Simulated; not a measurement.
# SnHg2Br6, Hartree-Fock: a self-consistent calculation at fixed positions

Program: an electronic-structure code (development build), plane waves with its own PAW datasets. The cell is a known structure type with other elements put in, at an estimated volume. It was generated, and needn't be a real material.

## Input

Lengths are in Å, energies in eV and positions fractional. Keys for the starting density, mixing and convergence are left out.

```yaml
crystal:
  lattice:
    - [0.0, 4.952706, 4.952706]
    - [4.952706, 0.0, 4.952706]
    - [4.952706, 4.952706, 0.0]
  atoms:
    - { symbol: Sn, position: [0.5, 0.5, 0.5] }
    - { symbol: Hg, position: [0.75, 0.75, 0.75] }
    - { symbol: Hg, position: [0.25, 0.25, 0.25] }
    - { symbol: Br, position: [0.25833, 0.74167, 0.74167] }
    - { symbol: Br, position: [0.74167, 0.25833, 0.74167] }
    - { symbol: Br, position: [0.74167, 0.25833, 0.25833] }
    - { symbol: Br, position: [0.25833, 0.74167, 0.25833] }
    - { symbol: Br, position: [0.74167, 0.74167, 0.25833] }
    - { symbol: Br, position: [0.25833, 0.25833, 0.74167] }
kpoints:
  mp_grid: { grid: [2, 2, 2], shift: [0, 0, 0] }
magnetization:
  spin_polarized: false
scf:
  occupations: { method: gaussian, width: 0.0662 }
hamiltonian:
  pseudopotentials: { kind: paw }
  xc: hf
basis:
  ecutwfc: 420
```

## Result

The hybrid ran on the mesh above. Its free energy and density were then corrected to a 3×3×3 mesh, by adding the change that a PBE run showed between the two meshes.

- Free energy: -49790.4184 eV per cell, -5532.2687 eV per atom (its zero depends on the PAW datasets)
- Valence electrons: 96
- k-points at the start of the run: 3
- Spin: not polarised

Electrons near each atom are the smooth valence density's integral over a sphere (radii in Å: Sn 1.40, Hg 1.40, Br 1.40). The spheres may overlap, only waves up to 11 Å⁻¹ are summed, and the values aren't ionic charges.

| Atom | Electrons |
|---|---|
| Sn 1 | 12.68 |
| Hg 2 | 18.23 |
| Hg 3 | 18.23 |
| Br 4 | 6.27 |
| Br 5 | 6.27 |
| Br 6 | 6.27 |
| Br 7 | 6.27 |
| Br 8 | 6.27 |
| Br 9 | 6.27 |

Long-wave Fourier components of the smooth valence density, as its integral over the cell times exp(-iG·r), in electrons:

| h k l | d, Å | Re | Im |
|---|---|---|---|
| 0 0 1 | 5.719 | -13.2 | 0.00 |
| 0 1 0 | 5.719 | -13.2 | 0.00 |
| 1 0 0 | 5.719 | -13.2 | 0.00 |
| 1 1 1 | 5.719 | -13.2 | 0.00 |
| 0 1 1 | 4.953 | -11.8 | 0.00 |
| 1 0 1 | 4.953 | -11.8 | 0.00 |
| 1 1 0 | 4.953 | -11.8 | 0.00 |
| 0 1 -1 | 3.502 | 29.5 | 0.00 |
| 1 0 -1 | 3.502 | 29.5 | 0.00 |
| 1 1 2 | 3.502 | 29.5 | 0.00 |
| 1 -1 0 | 3.502 | 29.5 | 0.00 |
| 1 2 1 | 3.502 | 29.5 | 0.00 |
| 2 1 1 | 3.502 | 29.5 | 0.00 |
| 1 1 -1 | 2.987 | -7.73 | 0.00 |

This state isn't known to be the ground state.
